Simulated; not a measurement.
# Ce2Br6, r2SCAN with spin-orbit coupling: a self-consistent calculation at fixed positions

Program: an electronic-structure code (development build), plane waves with its own PAW datasets. The cell is a known structure type with other elements put in, at an estimated volume. It was generated, and needn't be a real material.

## Input

Lengths are in Å, energies in eV and positions fractional. Keys for the starting density, mixing and convergence are left out.

```yaml
crystal:
  lattice:
    - [3.599802, 6.214261, 0.0]
    - [3.599802, -6.214261, 0.0]
    - [2.379837, 0.0, -6.248206]
  atoms:
    - { symbol: Ce, position: [0.1662, 0.8338, 0.0] }
    - { symbol: Ce, position: [0.8338, 0.1662, 0.0] }
    - { symbol: Br, position: [0.2199, 0.2199, 0.7525] }
    - { symbol: Br, position: [0.7801, 0.7801, 0.2475] }
    - { symbol: Br, position: [0.4187, 0.0635, 0.2463] }
    - { symbol: Br, position: [0.9365, 0.5813, 0.7537] }
    - { symbol: Br, position: [0.5813, 0.9365, 0.7537] }
    - { symbol: Br, position: [0.0635, 0.4187, 0.2463] }
kpoints:
  mp_grid: { grid: [3, 3, 3], shift: [0.0, 0.0, 0.5] }
magnetization:
  noncollinear: true
  spin_orbit: true
scf:
  occupations: { method: fermi_dirac }
hamiltonian:
  pseudopotentials: { kind: paw_fr }
  xc: r2scan
basis:
  ecutwfc: 500
```

## Result

- Free energy: -29902.2489 eV per cell, -3737.7811 eV per atom (its zero depends on the PAW datasets)
- Energy extrapolated to zero smearing: -29901.9891 eV per cell
- Valence electrons: 66
- k-points at the start of the run: 10
- Spin: spinor wavefunctions, with every site's spin moment under 0.01 μB

Electrons near each atom are the smooth valence density's integral over a sphere (radii in Å: Ce 1.40, Br 1.40). The spheres may overlap, only waves up to 11 Å⁻¹ are summed, and the values aren't ionic charges.

| Atom | Electrons |
|---|---|
| Ce 1 | 9.39 |
| Ce 2 | 9.39 |
| Br 3 | 6.20 |
| Br 4 | 6.20 |
| Br 5 | 6.19 |
| Br 6 | 6.19 |
| Br 7 | 6.19 |
| Br 8 | 6.19 |

Long-wave Fourier components of the smooth valence density, as the integral over the cell of the density times exp(-iG·r), in electrons:

| h k l | d, Å | Re | Im |
|---|---|---|---|
| 0 0 1 | 6.248 | 19.1 | 0.00 |
| 1 -1 0 | 6.214 | -11.6 | 0.00 |
| 0 1 0 | 5.917 | 11.6 | 0.00 |
| 1 0 0 | 5.917 | 11.6 | 0.00 |
| 0 1 1 | 5.182 | 9.40 | 0.00 |
| 1 0 1 | 5.182 | 9.40 | 0.00 |
| 1 -1 1 | 4.406 | -7.32 | 0.00 |
| 1 -1 -1 | 4.406 | -7.32 | 0.00 |
| 0 1 -1 | 3.750 | 5.47 | 0.00 |
| 1 0 -1 | 3.750 | 5.47 | 0.00 |
| 1 1 1 | 3.533 | 12.1 | 0.00 |
| 1 -2 0 | 3.528 | -10.9 | 0.00 |
| 2 -1 0 | 3.528 | -10.9 | 0.00 |
| 1 1 0 | 3.364 | -9.38 | 0.00 |

A later search on this cell and these settings reached a state 110 meV per atom lower, so the state above isn't the ground state. An open f shell has many self-consistent states, and a run often ends in a higher one.
